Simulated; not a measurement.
# Sn2Ba4S, PBE: a self-consistent calculation at fixed positions

Program: an electronic-structure code (development build), plane waves with its own PAW datasets. The system is an isolated atom, molecule or cluster in a periodic box.

## Input

Lengths are in Å, energies in eV and positions fractional. Keys for the starting density, mixing and convergence are left out.

```yaml
crystal:
  lattice:
    - [16.525763, 0.0, 0.0]
    - [0.0, 16.525763, 0.0]
    - [0.0, 0.0, 16.525763]
  atoms:
    - { symbol: Sn, position: [0.281510595, 0.49495988, 0.513224234] }
    - { symbol: Ba, position: [0.433735511, 0.681073734, 0.490289634] }
    - { symbol: S, position: [0.5, 0.5, 0.5] }
    - { symbol: Sn, position: [0.653023514, 0.49495988, 0.513224234] }
    - { symbol: Ba, position: [0.498422593, 0.50259418, 0.308097473] }
    - { symbol: Ba, position: [0.475032384, 0.310476653, 0.497015101] }
    - { symbol: Ba, position: [0.451642176, 0.50259418, 0.68593273] }
kpoints:
  mp_grid: { grid: [1, 1, 1], shift: [0.0, 0.0, 0.0] }
magnetization:
  spin_polarized: false
scf:
  occupations: { method: fermi_dirac }
  lower_state_search: "off"
hamiltonian:
  pseudopotentials: { kind: paw }
  xc: pbe
basis:
  ecutwfc: 420
```

## Result

- Free energy: -36745.2120 eV per cell, -5249.3160 eV per atom (its zero depends on the PAW datasets)
- Energy extrapolated to zero smearing: -36745.0196 eV per cell
- Valence electrons: 74
- k-points at the start of the run: 1
- Spin: not polarised

Electrons near each atom are the smooth valence density's integral over a sphere (radii in Å: Sn 1.40, Ba 1.40, S 1.32). The spheres may overlap, only waves up to 11 Å⁻¹ are summed, and the values aren't ionic charges.

| Atom | Electrons |
|---|---|
| Sn 1 | 11.99 |
| Ba 2 | 7.30 |
| S 3 | 5.31 |
| Sn 4 | 12.08 |
| Ba 5 | 7.29 |
| Ba 6 | 7.29 |
| Ba 7 | 7.29 |

Long-wave Fourier components of the smooth valence density, as its integral over the cell times exp(-iG·r), in electrons:

| h k l | d, Å | Re | Im |
|---|---|---|---|
| 0 0 1 | 16.526 | -59.7 | 1.42 |
| 0 1 0 | 16.526 | -60.2 | -0.80 |
| 1 0 0 | 16.526 | -52.7 | -10.4 |
| 0 1 1 | 11.685 | 47.6 | -0.85 |
| 0 1 -1 | 11.685 | 46.8 | 2.78 |
| 1 0 1 | 11.685 | 42.2 | 8.58 |
| 1 0 -1 | 11.685 | 37.6 | 7.98 |
| 1 1 0 | 11.685 | 42.5 | 7.90 |
| 1 -1 0 | 11.685 | 38.6 | 6.27 |
| 1 1 1 | 9.541 | -33.4 | -6.23 |
| 1 1 -1 | 9.541 | -28.1 | -6.19 |
| 1 -1 1 | 9.541 | -29.1 | -4.04 |
| 1 -1 -1 | 9.541 | -25.1 | -4.53 |
| 0 0 2 | 8.263 | 35.5 | -3.44 |

This state isn't known to be the ground state.
